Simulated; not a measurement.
# Y2K2Se2, RPBE: a self-consistent calculation at fixed positions

Program: an electronic-structure code (development build), plane waves with its own PAW datasets. The cell is a known structure type with other elements put in, at an estimated volume. It was generated, and needn't be a real material.

## Input

Lengths are in Å, energies in eV and positions fractional. Keys for the starting density, mixing and convergence are left out.

```yaml
crystal:
  lattice:
    - [4.832053, 0.0, 0.0]
    - [0.0, 4.832053, 0.0]
    - [0.0, 0.0, 7.746047]
  atoms:
    - { symbol: "Y", position: [0.75, 0.25, 0.0] }
    - { symbol: "Y", position: [0.25, 0.75, 0.0] }
    - { symbol: K, position: [0.25, 0.25, 0.6453] }
    - { symbol: K, position: [0.75, 0.75, 0.3547] }
    - { symbol: Se, position: [0.25, 0.25, 0.1996] }
    - { symbol: Se, position: [0.75, 0.75, 0.8004] }
kpoints:
  mp_grid: { grid: [4, 4, 3], shift: [0.0, 0.0, 0.5] }
magnetization:
  spin_polarized: false
scf:
  occupations: { method: cold, width: 0.0319 }
  lower_state_search: "off"
hamiltonian:
  pseudopotentials: { kind: paw }
  xc: rpbe
basis:
  ecutwfc: 420
```

## Result

- Free energy: -21749.7726 eV per cell, -3624.9621 eV per atom (its zero depends on the PAW datasets)
- Energy extrapolated to zero smearing: -21749.7722 eV per cell
- Valence electrons: 72
- k-points at the start of the run: 12
- Spin: not polarised

Electrons near each atom are the smooth valence density's integral over a sphere (radii in Å: Y 1.40, K 1.40, Se 1.40). The spheres may overlap, only waves up to 11 Å⁻¹ are summed, and the values aren't ionic charges.

| Atom | Electrons |
|---|---|
| Y 1 | 9.01 |
| Y 2 | 9.01 |
| K 3 | 7.87 |
| K 4 | 7.87 |
| Se 5 | 15.12 |
| Se 6 | 15.12 |

Long-wave Fourier components of the smooth valence density, as its integral over the cell times exp(-iG·r), in electrons:

| h k l | d, Å | Re | Im |
|---|---|---|---|
| 0 0 1 | 7.746 | 19.0 | 0.00 |
| 0 1 1 | 4.100 | -14.5 | 0.00 |
| 0 1 -1 | 4.100 | 14.5 | 0.00 |
| 1 0 1 | 4.100 | -14.5 | 0.00 |
| 1 0 -1 | 4.100 | 14.5 | 0.00 |
| 0 0 2 | 3.873 | -9.76 | 0.00 |
| 1 1 0 | 3.417 | -23.0 | 0.00 |
| 1 -1 0 | 3.417 | 23.0 | 0.00 |
| 1 1 1 | 3.126 | 10.5 | 0.00 |
| 1 1 -1 | 3.126 | 10.5 | 0.00 |
| 1 -1 1 | 3.126 | -10.5 | 0.00 |
| 1 -1 -1 | 3.126 | -10.5 | 0.00 |
| 0 1 2 | 3.022 | -22.6 | 0.00 |
| 0 1 -2 | 3.022 | 22.6 | 0.00 |

This state isn't known to be the ground state.
